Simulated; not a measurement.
# Tb2C2O6, PBE: a self-consistent calculation at fixed positions

Program: an electronic-structure code (development build), plane waves with its own PAW datasets. The cell is a known structure type with other elements put in, then strained and with its atoms displaced. It was generated, and needn't be a real material.

## Input

Lengths are in Å, energies in eV and positions fractional. Keys for the starting density, mixing and convergence are left out.

```yaml
crystal:
  lattice:
    - [5.009854, -0.013156, 0.094169]
    - [-2.51632, 4.284306, -0.134519]
    - [-2.40843, 1.324956, 5.393623]
  atoms:
    - { symbol: Tb, position: [0.011225, 0.010933, 0.016487] }
    - { symbol: Tb, position: [0.503519, 0.498633, 0.495034] }
    - { symbol: C, position: [0.234895, 0.788955, 0.743956] }
    - { symbol: C, position: [0.706777, 0.1982, 0.237881] }
    - { symbol: O, position: [0.97326, 0.474904, 0.77197] }
    - { symbol: O, position: [0.532077, 0.750338, 0.773758] }
    - { symbol: O, position: [0.274516, 0.072728, 0.753943] }
    - { symbol: O, position: [0.019236, 0.534415, 0.244565] }
    - { symbol: O, position: [0.454432, 0.226188, 0.232867] }
    - { symbol: O, position: [0.720398, 0.994188, 0.211581] }
kpoints:
  mp_grid: { grid: [4, 4, 4], shift: [0.5, 0.0, 0.0] }
magnetization:
  spin_polarized: false
scf:
  occupations: { method: fermi_dirac }
  lower_state_search: "off"
hamiltonian:
  pseudopotentials: { kind: paw }
  xc: pbe
basis:
  ecutwfc: 420
```

## Result

- Free energy: -23785.8461 eV per cell, -2378.5846 eV per atom (its zero depends on the PAW datasets)
- Energy extrapolated to zero smearing: -23785.0655 eV per cell
- Valence electrons: 82
- k-points at the start of the run: 32
- Spin: not polarised

Electrons near each atom are the smooth valence density's integral over a sphere (radii in Å: Tb 1.40, C 1.06, O 0.95). The spheres may overlap, only waves up to 11 Å⁻¹ are summed, and the values aren't ionic charges.

| Atom | Electrons |
|---|---|
| Tb 1 | 17.30 |
| Tb 2 | 17.05 |
| C 3 | 4.66 |
| C 4 | 5.86 |
| O 5 | 5.78 |
| O 6 | 5.72 |
| O 7 | 5.94 |
| O 8 | 5.68 |
| O 9 | 6.00 |
| O 10 | 6.29 |

Long-wave Fourier components of the smooth valence density, as its integral over the cell times exp(-iG·r), in electrons:

| h k l | d, Å | Re | Im |
|---|---|---|---|
| 0 0 1 | 5.464 | 3.88 | -1.96 |
| 1 0 0 | 4.183 | -1.97 | -1.06 |
| 0 1 0 | 4.178 | 1.74 | -2.70 |
| 1 -1 -1 | 4.132 | -1.16 | 0.89 |
| 1 -1 0 | 3.913 | 14.9 | -1.61 |
| 1 0 -1 | 3.799 | 15.7 | 0.40 |
| 0 1 1 | 3.730 | 17.0 | -3.17 |
| 0 1 -1 | 3.019 | 33.0 | 1.12 |
| 1 0 1 | 2.988 | 31.7 | 0.03 |
| 1 -1 -2 | 2.901 | 32.8 | 2.64 |
| 0 0 2 | 2.732 | -6.24 | -2.56 |
| 1 -1 1 | 2.682 | -0.55 | 2.18 |
| 1 0 -2 | 2.595 | -0.14 | 2.14 |
| 0 1 2 | 2.553 | -3.07 | -4.85 |

This state isn't known to be the ground state.
